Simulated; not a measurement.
# SnCa3OBr3GeLu, PBEsol: a self-consistent calculation at fixed positions

Program: an electronic-structure code (development build), plane waves with its own PAW datasets. The cell is a stack of two films. It was generated, and needn't be a real material.

## Input

Lengths are in Å, energies in eV and positions fractional. Keys for the starting density, mixing and convergence are left out.

```yaml
crystal:
  lattice:
    - [4.869777, 0.047636, -0.111581]
    - [-0.047636, -4.889001, 0.116783]
    - [-0.238084, -0.249185, 10.858754]
  atoms:
    - { symbol: Sn, position: [0.146739, 0.761074, 0.317149] }
    - { symbol: Ca, position: [0.181344, 0.258752, 0.09315] }
    - { symbol: Ca, position: [0.675038, 0.273032, 0.314088] }
    - { symbol: Ca, position: [0.670881, 0.746998, 0.096643] }
    - { symbol: O, position: [0.648742, 0.261943, 0.120477] }
    - { symbol: Br, position: [0.43277, 0.89455, 0.830414] }
    - { symbol: Br, position: [0.427287, 0.373421, 0.57176] }
    - { symbol: Br, position: [0.93704, 0.888071, 0.577535] }
    - { symbol: Ge, position: [0.410441, 0.882108, 0.573022] }
    - { symbol: Lu, position: [0.923948, 0.347441, 0.841319] }
kpoints:
  mp_grid: { grid: [4, 4, 2], shift: [0.5, 0.5, 0.0] }
magnetization:
  spin_polarized: false
scf:
  occupations: { method: fermi_dirac }
  lower_state_search: "off"
hamiltonian:
  pseudopotentials: { kind: paw }
  xc: pbesol
basis:
  ecutwfc: 420
```

## Result

- Free energy: -38970.6221 eV per cell, -3897.0622 eV per atom (its zero depends on the PAW datasets)
- Energy extrapolated to zero smearing: -38970.5320 eV per cell
- Valence electrons: 110
- k-points at the start of the run: 16
- Spin: not polarised

Electrons near each atom are the smooth valence density's integral over a sphere (radii in Å: Sn 1.40, Ca 1.40, O 0.95, Br 1.40, Ge 1.40, Lu 1.40). The spheres may overlap, only waves up to 11 Å⁻¹ are summed, and the values aren't ionic charges.

| Atom | Electrons |
|---|---|
| Sn 1 | 12.25 |
| Ca 2 | 8.57 |
| Ca 3 | 8.59 |
| Ca 4 | 8.48 |
| O 5 | 5.62 |
| Br 6 | 6.03 |
| Br 7 | 6.23 |
| Br 8 | 6.25 |
| Ge 9 | 13.13 |
| Lu 10 | 22.62 |

Long-wave Fourier components of the smooth valence density, as its integral over the cell times exp(-iG·r), in electrons:

| h k l | d, Å | Re | Im |
|---|---|---|---|
| 0 0 1 | 10.842 | 3.12 | 2.25 |
| 0 0 2 | 5.421 | -5.08 | -0.05 |
| 0 1 0 | 4.884 | -0.37 | -8.28 |
| 1 0 0 | 4.866 | 3.84 | 3.03 |
| 0 1 1 | 4.532 | -5.40 | -21.6 |
| 1 0 -1 | 4.514 | 14.9 | 6.80 |
| 0 1 -1 | 4.378 | -20.6 | -18.0 |
| 1 0 1 | 4.368 | 10.2 | 20.6 |
| 0 1 2 | 3.715 | 17.8 | -6.57 |
| 1 0 -2 | 3.703 | -6.87 | -30.4 |
| 0 0 3 | 3.614 | -16.4 | 9.44 |
| 0 1 -2 | 3.548 | -2.77 | 19.7 |
| 1 0 2 | 3.544 | -17.9 | 19.1 |
| 1 -1 0 | 3.478 | -27.9 | 1.86 |

This state isn't known to be the ground state.
